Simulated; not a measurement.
# TePBi, PBE: a self-consistent calculation at fixed positions

Program: an electronic-structure code (development build), plane waves with its own PAW datasets. The cell is a known structure type with other elements put in, then strained and with its atoms displaced. It was generated, and needn't be a real material.

## Input

Lengths are in Å, energies in eV and positions fractional. Keys for the starting density, mixing and convergence are left out.

```yaml
crystal:
  lattice:
    - [4.080909, 0.000569, -0.000271]
    - [-2.039962, 3.532981, -0.002728]
    - [-0.000426, -0.005199, 6.420086]
  atoms:
    - { symbol: Te, position: [0.697418, 0.277523, 0.442498] }
    - { symbol: P, position: [0.370423, 0.702675, 0.710702] }
    - { symbol: Bi, position: [0.039219, 0.013624, 0.039081] }
kpoints:
  mp_grid: { grid: [5, 5, 3], shift: [0.0, 0.0, 0.0] }
magnetization:
  spin_polarized: false
scf:
  occupations: { method: fermi_dirac }
  lower_state_search: "off"
hamiltonian:
  pseudopotentials: { kind: paw }
  xc: pbe
basis:
  ecutwfc: 420
```

## Result

- Free energy: -20131.2192 eV per cell, -6710.4064 eV per atom (its zero depends on the PAW datasets)
- Energy extrapolated to zero smearing: -20131.1805 eV per cell
- Valence electrons: 36
- k-points at the start of the run: 38
- Spin: not polarised

Electrons near each atom are the smooth valence density's integral over a sphere (radii in Å: Te 1.40, P 1.39, Bi 1.40). The spheres may overlap, only waves up to 11 Å⁻¹ are summed, and the values aren't ionic charges.

| Atom | Electrons |
|---|---|
| Te 1 | 13.93 |
| P 2 | 4.09 |
| Bi 3 | 12.62 |

Long-wave Fourier components of the smooth valence density, as its integral over the cell times exp(-iG·r), in electrons:

| h k l | d, Å | Re | Im |
|---|---|---|---|
| 0 0 1 | 6.420 | -1.69 | -4.14 |
| 1 0 0 | 3.534 | 3.84 | 6.10 |
| 1 -1 0 | 3.534 | -1.36 | -4.57 |
| 0 1 0 | 3.533 | 6.61 | -9.00 |
| 0 0 2 | 3.210 | 13.0 | 1.67 |
| 0 1 -1 | 3.098 | 14.7 | 9.66 |
| 1 0 -1 | 3.097 | 6.81 | -8.06 |
| 1 -1 1 | 3.096 | 12.3 | 2.83 |
| 1 0 1 | 3.095 | 14.8 | -12.1 |
| 1 -1 -1 | 3.095 | 19.2 | 2.51 |
| 0 1 1 | 3.093 | 4.27 | 5.85 |
| 0 1 -2 | 2.378 | -0.59 | -3.12 |
| 1 0 -2 | 2.377 | 9.30 | 8.53 |
| 1 -1 2 | 2.377 | 2.83 | -10.9 |

This state isn't known to be the ground state.
